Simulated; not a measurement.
# Mn2C2O6, PBE: a self-consistent calculation at fixed positions

Program: an electronic-structure code (development build), plane waves with its own PAW datasets. The cell is strained, with displaced atoms. It was generated, and needn't be a real material.

## Input

Lengths are in Å, energies in eV and positions fractional. Keys for the starting density, mixing and convergence are left out.

```yaml
crystal:
  lattice:
    - [4.795174, 0.057254, 0.011524]
    - [-2.348004, 4.178512, 0.006668]
    - [-0.020467, -2.789077, 5.307333]
  atoms:
    - { symbol: Mn, position: [0.970408, 0.011374, 0.017526] }
    - { symbol: Mn, position: [0.529938, 0.988799, 0.519348] }
    - { symbol: C, position: [0.24316, 0.493012, 0.766934] }
    - { symbol: C, position: [0.748474, 0.50321, 0.244745] }
    - { symbol: O, position: [0.501887, 0.530434, 0.769945] }
    - { symbol: O, position: [0.249633, 0.756146, 0.744998] }
    - { symbol: O, position: [0.961508, 0.243178, 0.750133] }
    - { symbol: O, position: [0.454054, 0.460622, 0.24063] }
    - { symbol: O, position: [0.747157, 0.230692, 0.239698] }
    - { symbol: O, position: [0.000539, 0.759511, 0.236365] }
kpoints:
  mp_grid: { grid: [5, 5, 4], shift: [0.5, 0.5, 0.5] }
magnetization:
  spin_polarized: false
scf:
  occupations: { method: fermi_dirac }
  lower_state_search: "off"
hamiltonian:
  pseudopotentials: { kind: paw }
  xc: pbe
basis:
  ecutwfc: 420
```

## Result

- Free energy: -11696.4885 eV per cell, -1169.6489 eV per atom (its zero depends on the PAW datasets)
- Energy extrapolated to zero smearing: -11696.2580 eV per cell
- Valence electrons: 74
- k-points at the start of the run: 50
- Spin: not polarised

Electrons near each atom are the smooth valence density's integral over a sphere (radii in Å: Mn 1.40, C 1.06, O 0.95). The spheres may overlap, only waves up to 11 Å⁻¹ are summed, and the values aren't ionic charges.

| Atom | Electrons |
|---|---|
| Mn 1 | 14.23 |
| Mn 2 | 14.11 |
| C 3 | 6.50 |
| C 4 | 5.88 |
| O 5 | 6.13 |
| O 6 | 5.91 |
| O 7 | 5.98 |
| O 8 | 5.87 |
| O 9 | 5.94 |
| O 10 | 5.94 |

Long-wave Fourier components of the smooth valence density, as its integral over the cell times exp(-iG·r), in electrons:

| h k l | d, Å | Re | Im |
|---|---|---|---|
| 0 0 1 | 5.316 | 2.12 | 0.15 |
| 1 0 0 | 4.076 | 0.06 | 4.23 |
| 0 1 -1 | 4.061 | 1.08 | -1.33 |
| 1 -1 0 | 3.991 | -0.72 | 7.41 |
| 0 1 0 | 3.729 | 9.73 | -0.28 |
| 1 0 -1 | 3.711 | 9.88 | 2.89 |
| 1 -1 1 | 3.664 | 8.23 | -4.16 |
| 1 0 1 | 2.904 | 29.5 | -2.22 |
| 0 1 -2 | 2.885 | 30.3 | 5.88 |
| 1 -1 -1 | 2.864 | 32.2 | 3.41 |
| 0 0 2 | 2.658 | -9.01 | -5.16 |
| 0 1 1 | 2.549 | -2.64 | -1.68 |
| 1 0 -2 | 2.533 | -1.44 | 4.54 |
| 1 -1 2 | 2.524 | 0.57 | 5.02 |

This state isn't known to be the ground state.
